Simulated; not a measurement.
# MnKRb2Cl6, r2SCAN: a self-consistent calculation at fixed positions

Program: an electronic-structure code (development build), plane waves with its own PAW datasets. The cell is a known structure type with other elements put in, then strained and with its atoms displaced. It was generated, and needn't be a real material.

## Input

Lengths are in Å, energies in eV and positions fractional. Keys for the starting density, mixing and convergence are left out.

```yaml
crystal:
  lattice:
    - [0.004176, 5.151877, 5.203551]
    - [5.264177, -0.044886, 5.252613]
    - [5.202982, 5.139744, 0.016309]
  atoms:
    - { symbol: Mn, position: [0.994321, 0.99903, 0.002755] }
    - { symbol: K, position: [0.528094, 0.509187, 0.480221] }
    - { symbol: Rb, position: [0.211115, 0.226618, 0.297452] }
    - { symbol: Rb, position: [0.7328, 0.782589, 0.707734] }
    - { symbol: Cl, position: [0.226283, 0.204552, 0.771679] }
    - { symbol: Cl, position: [0.787769, 0.795998, 0.211439] }
    - { symbol: Cl, position: [0.783169, 0.212233, 0.195048] }
    - { symbol: Cl, position: [0.192492, 0.752286, 0.784201] }
    - { symbol: Cl, position: [0.213137, 0.840605, 0.205291] }
    - { symbol: Cl, position: [0.760528, 0.191291, 0.797553] }
kpoints:
  mp_grid: { grid: [3, 3, 3], shift: [0.5, 0.5, 0.5] }
magnetization:
  spin_polarized: false
scf:
  occupations: { method: fermi_dirac }
  lower_state_search: "off"
hamiltonian:
  pseudopotentials: { kind: paw }
  xc: r2scan
basis:
  ecutwfc: 500
```

## Result

- Free energy: -18519.4713 eV per cell, -1851.9471 eV per atom (its zero depends on the PAW datasets)
- Energy extrapolated to zero smearing: -18519.2879 eV per cell
- Valence electrons: 84
- k-points at the start of the run: 14
- Spin: not polarised

Electrons near each atom are the smooth valence density's integral over a sphere (radii in Å: Mn 1.40, K 1.40, Rb 1.40, Cl 1.28). The spheres may overlap, only waves up to 11 Å⁻¹ are summed, and the values aren't ionic charges.

| Atom | Electrons |
|---|---|
| Mn 1 | 15.08 |
| K 2 | 7.87 |
| Rb 3 | 7.44 |
| Rb 4 | 7.44 |
| Cl 5 | 6.27 |
| Cl 6 | 6.35 |
| Cl 7 | 6.34 |
| Cl 8 | 6.24 |
| Cl 9 | 6.31 |
| Cl 10 | 6.29 |

Long-wave Fourier components of the smooth valence density, as its integral over the cell times exp(-iG·r), in electrons:

| h k l | d, Å | Re | Im |
|---|---|---|---|
| 0 1 0 | 6.071 | 18.7 | 0.07 |
| 1 1 1 | 6.002 | 10.9 | 1.64 |
| 1 0 0 | 5.996 | 14.4 | 2.16 |
| 0 0 1 | 5.977 | 11.0 | -0.67 |
| 0 1 1 | 5.231 | 18.9 | -1.56 |
| 1 1 0 | 5.220 | 18.8 | -0.60 |
| 1 0 1 | 5.168 | 19.4 | -1.25 |
| 1 2 1 | 3.718 | 19.7 | -3.80 |
| 1 -1 0 | 3.697 | 20.8 | 0.34 |
| 0 1 -1 | 3.684 | 20.8 | 0.52 |
| 1 0 -1 | 3.672 | 19.4 | 2.26 |
| 2 1 1 | 3.661 | 18.4 | 4.76 |
| 1 1 2 | 3.656 | 19.3 | -0.48 |
| 0 2 1 | 3.172 | 8.34 | -1.97 |

This state isn't known to be the ground state.
